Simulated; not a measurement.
# Lu6Tl2Fe, a composed functional: a self-consistent calculation at fixed positions

Program: an electronic-structure code (development build), plane waves with its own PAW datasets. The cell is a known structure type with other elements put in, then strained and with its atoms displaced. It was generated, and needn't be a real material.

## Input

Lengths are in Å, energies in eV and positions fractional. Keys for the starting density, mixing and convergence are left out.

```yaml
crystal:
  lattice:
    - [7.830112, 0.018115, 0.075165]
    - [-3.899368, 6.942202, -0.006055]
    - [0.038717, 0.018752, 3.919097]
  atoms:
    - { symbol: Lu, position: [0.605613, 0.006188, 0.513121] }
    - { symbol: Lu, position: [0.408648, 0.396502, 0.519591] }
    - { symbol: Lu, position: [0.987026, 0.593617, 0.515076] }
    - { symbol: Tl, position: [0.329872, 0.665427, 0.003078] }
    - { symbol: Tl, position: [0.667509, 0.327231, 0.983917] }
    - { symbol: Lu, position: [0.236212, 0.993037, 0.020543] }
    - { symbol: Lu, position: [0.770809, 0.775145, 0.007086] }
    - { symbol: Lu, position: [0.00447, 0.229304, 0.012969] }
    - { symbol: Fe, position: [0.012552, 0.999438, 0.504188] }
kpoints:
  mp_grid: { grid: [3, 3, 5], shift: [0.0, 0.0, 0.0] }
magnetization:
  spin_polarized: false
scf:
  occupations: { method: fermi_dirac, width: 0.0195 }
  lower_state_search: "off"
hamiltonian:
  pseudopotentials: { kind: paw }
  xc: { exchange: { b88: 0.26, rpbe: 0.74 }, correlation: pbe }
basis:
  ecutwfc: 420
```

## Result

- Free energy: -115922.5128 eV per cell, -12880.2792 eV per atom (its zero depends on the PAW datasets)
- Energy extrapolated to zero smearing: -115922.5045 eV per cell
- Valence electrons: 192
- k-points at the start of the run: 23
- Spin: not polarised

Electrons near each atom are the smooth valence density's integral over a sphere (radii in Å: Lu 1.40, Tl 1.40, Fe 1.40). The spheres may overlap, only waves up to 11 Å⁻¹ are summed, and the values aren't ionic charges.

| Atom | Electrons |
|---|---|
| Lu 1 | 22.84 |
| Lu 2 | 22.82 |
| Lu 3 | 22.84 |
| Tl 4 | 11.56 |
| Tl 5 | 11.62 |
| Lu 6 | 23.05 |
| Lu 7 | 23.01 |
| Lu 8 | 23.01 |
| Fe 9 | 15.89 |

Long-wave Fourier components of the smooth valence density, as its integral over the cell times exp(-iG·r), in electrons:

| h k l | d, Å | Re | Im |
|---|---|---|---|
| 0 1 0 | 6.951 | 19.0 | -1.35 |
| 1 0 0 | 6.835 | 17.3 | 1.51 |
| 1 -1 0 | 6.809 | 16.8 | -3.27 |
| 1 1 0 | 3.996 | -8.86 | 6.87 |
| 1 -2 0 | 3.980 | -9.36 | 7.44 |
| 0 0 1 | 3.918 | 4.74 | 1.95 |
| 2 -1 0 | 3.914 | -9.21 | -7.54 |
| 0 2 0 | 3.475 | 17.4 | 1.63 |
| 1 0 1 | 3.431 | 11.6 | -5.68 |
| 0 1 1 | 3.427 | 15.7 | -2.23 |
| 2 0 0 | 3.417 | 16.5 | 0.38 |
| 1 -1 1 | 3.414 | 12.8 | 2.07 |
| 2 -2 0 | 3.404 | 15.8 | 1.00 |
| 0 1 -1 | 3.400 | 14.2 | 6.59 |

This state isn't known to be the ground state.
